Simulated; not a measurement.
# Li4Se8Ga3, a composed functional: a self-consistent calculation at fixed positions

Program: an electronic-structure code (development build), plane waves with its own PAW datasets. The cell is a crystal's, with a point defect. It was generated, and needn't be a real material.

## Input

Lengths are in Å, energies in eV and positions fractional. Keys for the starting density, mixing and convergence are left out.

```yaml
crystal:
  lattice:
    - [6.90864, 0.145863, 0.145004]
    - [0.17586, 8.21111, 0.072251]
    - [0.1387, 0.057322, 6.446967]
  atoms:
    - { symbol: Li, position: [0.400697, 0.879154, 0.12932] }
    - { symbol: Li, position: [0.607818, 0.113459, 0.623384] }
    - { symbol: Li, position: [0.08445, 0.375954, 0.617696] }
    - { symbol: Li, position: [0.90789, 0.632069, 0.11965] }
    - { symbol: Se, position: [0.911617, 0.631634, 0.502023] }
    - { symbol: Se, position: [0.082917, 0.365051, 0.006624] }
    - { symbol: Se, position: [0.58087, 0.135288, 0.014814] }
    - { symbol: Se, position: [0.413623, 0.88585, 0.489394] }
    - { symbol: Se, position: [0.053968, 0.893219, 0.997397] }
    - { symbol: Se, position: [0.914669, 0.118106, 0.499025] }
    - { symbol: Se, position: [0.429225, 0.388321, 0.505076] }
    - { symbol: Se, position: [0.54997, 0.626009, 0.980426] }
    - { symbol: Ga, position: [0.061621, 0.872852, 0.607707] }
    - { symbol: Ga, position: [0.419355, 0.37138, 0.123016] }
    - { symbol: Ga, position: [0.563067, 0.618408, 0.616273] }
kpoints:
  mp_grid: { grid: [3, 3, 3], shift: [0.5, 0.5, 0.0] }
magnetization:
  spin_polarized: false
scf:
  occupations: { method: gaussian, width: 0.017 }
  lower_state_search: "off"
hamiltonian:
  pseudopotentials: { kind: paw }
  xc:
    exchange: { pbe: { weight: 1.0, kappa: 1.172, mu: 0.1826 } }
    correlation: lyp
basis:
  ecutwfc: 420
```

## Result

- Free energy: -55752.9219 eV per cell, -3716.8615 eV per atom (its zero depends on the PAW datasets)
- Energy extrapolated to zero smearing: -55752.9210 eV per cell
- Valence electrons: 179
- k-points at the start of the run: 14
- Spin: not polarised

Electrons near each atom are the smooth valence density's integral over a sphere (radii in Å: Li 1.40, Se 1.40, Ga 1.40). The spheres may overlap, only waves up to 11 Å⁻¹ are summed, and the values aren't ionic charges.

| Atom | Electrons |
|---|---|
| Li 1 | 2.94 |
| Li 2 | 3.01 |
| Li 3 | 2.84 |
| Li 4 | 2.79 |
| Se 5 | 15.11 |
| Se 6 | 14.88 |
| Se 7 | 14.94 |
| Se 8 | 15.07 |
| Se 9 | 14.86 |
| Se 10 | 14.97 |
| Se 11 | 15.15 |
| Se 12 | 15.11 |
| Ga 13 | 12.11 |
| Ga 14 | 12.15 |
| Ga 15 | 12.20 |

Long-wave Fourier components of the smooth valence density, as its integral over the cell times exp(-iG·r), in electrons:

| h k l | d, Å | Re | Im |
|---|---|---|---|
| 0 1 0 | 8.205 | -6.60 | 6.86 |
| 1 0 0 | 6.899 | -10.9 | -4.62 |
| 0 0 1 | 6.442 | -9.67 | 6.54 |
| 1 1 0 | 5.393 | 17.3 | 6.73 |
| 1 -1 0 | 5.175 | 24.5 | -7.51 |
| 0 1 1 | 5.108 | -18.0 | -14.1 |
| 0 1 -1 | 5.027 | 7.96 | -18.1 |
| 1 0 1 | 4.810 | -11.4 | 0.39 |
| 1 0 -1 | 4.613 | -1.99 | -11.7 |
| 1 1 1 | 4.227 | 2.22 | 18.7 |
| 0 2 0 | 4.102 | 3.79 | 9.78 |
| 1 -1 1 | 4.077 | -1.50 | 10.2 |
| 1 1 -1 | 4.049 | -16.7 | 0.62 |
| 1 -1 -1 | 3.993 | 0.43 | -1.47 |

This state isn't known to be the ground state.
